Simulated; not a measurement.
# Ce2H2Ge2Rh2, PBE: a self-consistent calculation at fixed positions

Program: an electronic-structure code (development build), plane waves with its own PAW datasets. The cell is a known structure type with other elements put in, then strained and with its atoms displaced. It was generated, and needn't be a real material.

## Input

Lengths are in Å, energies in eV and positions fractional. Keys for the starting density, mixing and convergence are left out.

```yaml
crystal:
  lattice:
    - [4.095763, 0.010894, 0.089472]
    - [0.010894, 4.05071, -0.039602]
    - [0.171304, -0.075823, 7.82822]
  atoms:
    - { symbol: Ce, position: [0.22714, 0.238812, 0.66065] }
    - { symbol: Ce, position: [0.833749, 0.760148, 0.349031] }
    - { symbol: H, position: [0.324672, 0.786718, 0.518484] }
    - { symbol: H, position: [0.692469, 0.241821, 0.456439] }
    - { symbol: Ge, position: [0.262598, 0.220715, 0.127471] }
    - { symbol: Ge, position: [0.767728, 0.69152, 0.828692] }
    - { symbol: Rh, position: [0.7494, 0.229468, 0.009521] }
    - { symbol: Rh, position: [0.286064, 0.683847, 0.016631] }
kpoints:
  mp_grid: { grid: [5, 5, 3], shift: [0.0, 0.5, 0.5] }
magnetization:
  spin_polarized: false
scf:
  occupations: { method: fermi_dirac }
  lower_state_search: "off"
hamiltonian:
  pseudopotentials: { kind: paw }
  xc: pbe
basis:
  ecutwfc: 420
```

## Result

- Free energy: -34582.0794 eV per cell, -4322.7599 eV per atom (its zero depends on the PAW datasets)
- Energy extrapolated to zero smearing: -34581.8331 eV per cell
- Valence electrons: 88
- k-points at the start of the run: 38
- Spin: not polarised

Electrons near each atom are the smooth valence density's integral over a sphere (radii in Å: Ce 1.40, H 0.66, Ge 1.40, Rh 1.40). The spheres may overlap, only waves up to 11 Å⁻¹ are summed, and the values aren't ionic charges.

| Atom | Electrons |
|---|---|
| Ce 1 | 9.35 |
| Ce 2 | 9.33 |
| H 3 | 0.68 |
| H 4 | 0.67 |
| Ge 5 | 14.23 |
| Ge 6 | 13.31 |
| Rh 7 | 16.74 |
| Rh 8 | 16.83 |

Long-wave Fourier components of the smooth valence density, as its integral over the cell times exp(-iG·r), in electrons:

| h k l | d, Å | Re | Im |
|---|---|---|---|
| 0 0 1 | 7.822 | 33.6 | -0.27 |
| 1 0 0 | 4.093 | 1.15 | -0.53 |
| 0 1 0 | 4.050 | -4.44 | -1.60 |
| 0 0 2 | 3.911 | 15.3 | -5.48 |
| 1 0 1 | 3.693 | -12.4 | -1.66 |
| 0 1 -1 | 3.626 | 1.72 | 0.48 |
| 0 1 1 | 3.568 | -10.9 | -8.14 |
| 1 0 -1 | 3.563 | 3.70 | -2.16 |
| 1 0 2 | 2.891 | -30.4 | -0.33 |
| 1 1 0 | 2.888 | -4.55 | 1.27 |
| 1 -1 0 | 2.870 | 5.51 | -0.97 |
| 0 1 -2 | 2.841 | 21.8 | -1.10 |
| 0 1 2 | 2.786 | -23.2 | -8.64 |
| 1 0 -2 | 2.768 | 20.6 | -7.16 |

This state isn't known to be the ground state.
